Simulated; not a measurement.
# Er2Sb2, r2SCAN +U: a self-consistent calculation at fixed positions

Program: an electronic-structure code (development build), plane waves with its own PAW datasets. The cell is a known structure type with other elements put in, at an estimated volume. It was generated, and needn't be a real material.

## Input

Lengths are in Å, energies in eV and positions fractional. Keys for the starting density, mixing and convergence are left out.

```yaml
crystal:
  lattice:
    - [3.12941488, 3.12941488, 0.0]
    - [-3.12941488, 3.12941488, 0.0]
    - [0.0, 0.0, 6.25882977]
  symmetry: { detect: false, time_reversal: true }
  atoms:
    - { symbol: Er, position: [0.0, 0.0, 0.0], spin: 3.0 }
    - { symbol: Er, position: [0.5, 0.5, 0.5], spin: -3.0 }
    - { symbol: Sb, position: [0.0, 0.0, 0.5] }
    - { symbol: Sb, position: [0.5, 0.5, 0.0] }
kpoints:
  mp_grid: { grid: [4, 4, 3], shift: [0.0, 0.0, 0.0] }
magnetization:
  spin_polarized: true
scf:
  occupations: { method: fermi_dirac, width: 0.0151 }
hamiltonian:
  pseudopotentials: { kind: paw }
  xc: r2scan
  hubbard:
    projectors: all-electron-ortho-atomic
    sites: [{ species: Er, l: f, u_eff: 6.88 }]
basis:
  ecutwfc: 500
```

## Result

- Free energy: -37202.2891 eV per cell, -9300.5723 eV per atom (its zero depends on the PAW datasets)
- Energy extrapolated to zero smearing: -37202.2891 eV per cell
- Valence electrons: 74
- k-points at the start of the run: 26
- Spin: collinear
- Total spin moment of the cell: about 0.0 μB

Electrons near each atom are the smooth valence density's integral over a sphere (radii in Å: Er 1.40, Sb 1.40). The spheres may overlap, only waves up to 11 Å⁻¹ are summed, and the values aren't ionic charges. The spin moments are the program's own, from other spheres that don't overlap.

| Atom | Electrons | Spin moment, μB |
|---|---|---|
| Er 1 | 19.68 | 3.04 |
| Er 2 | 19.68 | -3.04 |
| Sb 3 | 13.32 | 0.01 |
| Sb 4 | 13.32 | -0.01 |

Long-wave Fourier components of the smooth valence density, as its integral over the cell times exp(-iG·r), in electrons:

| h k l | d, Å | Re | Im |
|---|---|---|---|
| 0 1 1 | 3.614 | 11.2 | 0.00 |
| 0 1 -1 | 3.614 | 11.2 | 0.00 |
| 1 0 1 | 3.614 | 11.2 | 0.00 |
| 1 0 -1 | 3.614 | 11.2 | 0.00 |
| 0 0 2 | 3.129 | 47.8 | 0.00 |
| 1 1 0 | 3.129 | 47.8 | 0.00 |
| 1 -1 0 | 3.129 | 47.8 | 0.00 |
| 1 1 2 | 2.213 | 35.6 | 0.00 |
| 1 1 -2 | 2.213 | 35.6 | 0.00 |
| 1 -1 2 | 2.213 | 35.6 | 0.00 |
| 1 -1 -2 | 2.213 | 35.6 | 0.00 |
| 0 2 0 | 2.213 | 35.5 | 0.00 |
| 2 0 0 | 2.213 | 35.5 | 0.00 |
| 0 1 3 | 1.887 | 8.18 | 0.00 |

This state isn't known to be the ground state. An open f shell has many self-consistent states, and a run often ends in a higher one.
